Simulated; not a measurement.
# YB12S8In2P2, a composed functional: a self-consistent calculation at fixed positions

Program: an electronic-structure code (development build), plane waves with its own PAW datasets. The cell is a stack of two films. It was generated, and needn't be a real material.

## Input

Lengths are in Å, energies in eV and positions fractional. Keys for the starting density, mixing and convergence are left out.

```yaml
crystal:
  lattice:
    - [5.454157, 0.006169, 0.032405]
    - [2.732682, 4.90181, 0.012679]
    - [0.091093, -0.010905, 15.308633]
  atoms:
    - { symbol: "Y", position: [0.61704, 0.014776, 0.023135] }
    - { symbol: B, position: [0.418482, 0.776759, 0.236923] }
    - { symbol: B, position: [0.420779, 0.43794, 0.233027] }
    - { symbol: B, position: [0.64108, 0.307582, 0.154043] }
    - { symbol: B, position: [0.644124, 0.667327, 0.146588] }
    - { symbol: B, position: [0.171285, 0.571703, 0.061341] }
    - { symbol: B, position: [0.961149, 0.67098, 0.148776] }
    - { symbol: B, position: [0.952085, 0.009714, 0.148126] }
    - { symbol: B, position: [0.187898, 0.895766, 0.061587] }
    - { symbol: B, position: [0.53942, 0.542294, 0.065035] }
    - { symbol: B, position: [0.290639, 0.015865, 0.14465] }
    - { symbol: B, position: [0.298571, 0.327057, 0.147875] }
    - { symbol: B, position: [0.068371, 0.779742, 0.232317] }
    - { symbol: S, position: [0.466428, 0.138073, 0.498978] }
    - { symbol: S, position: [0.181407, 0.685532, 0.844225] }
    - { symbol: S, position: [0.092034, 0.748694, 0.566302] }
    - { symbol: S, position: [0.804501, 0.315111, 0.917626] }
    - { symbol: S, position: [0.98353, 0.870646, 0.334667] }
    - { symbol: S, position: [0.721225, 0.414583, 0.67979] }
    - { symbol: S, position: [0.714229, 0.545968, 0.433375] }
    - { symbol: S, position: [0.434924, 0.095263, 0.779539] }
    - { symbol: In, position: [0.128031, 0.172627, 0.375931] }
    - { symbol: In, position: [0.860411, 0.736948, 0.718987] }
    - { symbol: P, position: [0.811001, 0.811646, 0.46509] }
    - { symbol: P, position: [0.540779, 0.375089, 0.798853] }
kpoints:
  mp_grid: { grid: [4, 4, 2], shift: [0.0, 0.5, 0.5] }
magnetization:
  spin_polarized: false
scf:
  occupations: { method: fermi_dirac, width: 0.0546 }
  lower_state_search: "off"
hamiltonian:
  pseudopotentials: { kind: paw }
  xc: { exchange: r2scan, correlation: pbe }
basis:
  ecutwfc: 500
```

## Result

- Free energy: -25721.4285 eV per cell, -1028.8571 eV per atom (its zero depends on the PAW datasets)
- Energy extrapolated to zero smearing: -25721.4033 eV per cell
- Valence electrons: 131
- k-points at the start of the run: 16
- Spin: not polarised

Electrons near each atom are the smooth valence density's integral over a sphere (radii in Å: Y 1.40, B 1.15, S 1.32, In 1.40, P 1.39). The spheres may overlap, only waves up to 11 Å⁻¹ are summed, and the values aren't ionic charges.

| Atom | Electrons |
|---|---|
| Y 1 | 8.89 |
| B 2 | 2.89 |
| B 3 | 3.08 |
| B 4 | 3.45 |
| B 5 | 3.31 |
| B 6 | 3.09 |
| B 7 | 3.49 |
| B 8 | 3.41 |
| B 9 | 3.12 |
| B 10 | 2.96 |
| B 11 | 3.29 |
| B 12 | 3.30 |
| B 13 | 3.77 |
| S 14 | 5.56 |
| S 15 | 5.52 |
| S 16 | 5.38 |
| S 17 | 5.25 |
| S 18 | 5.94 |
| S 19 | 5.45 |
| S 20 | 5.75 |
| S 21 | 5.65 |
| In 22 | 11.52 |
| In 23 | 11.51 |
| P 24 | 5.77 |
| P 25 | 5.53 |

Long-wave Fourier components of the smooth valence density, as its integral over the cell times exp(-iG·r), in electrons:

| h k l | d, Å | Re | Im |
|---|---|---|---|
| 0 0 1 | 15.308 | 2.65 | -6.98 |
| 0 0 2 | 7.654 | -5.65 | -1.90 |
| 0 0 3 | 5.103 | -2.62 | -27.6 |
| 0 1 0 | 4.899 | 5.50 | 7.68 |
| 1 1 0 | 4.770 | -3.53 | 10.6 |
| 1 0 0 | 4.761 | 5.22 | 7.28 |
| 0 1 -1 | 4.668 | 4.69 | 7.53 |
| 0 1 1 | 4.664 | -4.87 | -9.95 |
| 1 1 1 | 4.567 | -2.47 | 1.73 |
| 1 0 1 | 4.560 | -25.4 | -2.12 |
| 1 1 -1 | 4.542 | 17.3 | 12.0 |
| 1 0 -1 | 4.532 | 1.33 | 4.04 |
| 0 1 -2 | 4.129 | -5.13 | -11.0 |
| 0 1 2 | 4.123 | 19.4 | -3.42 |

This state isn't known to be the ground state.
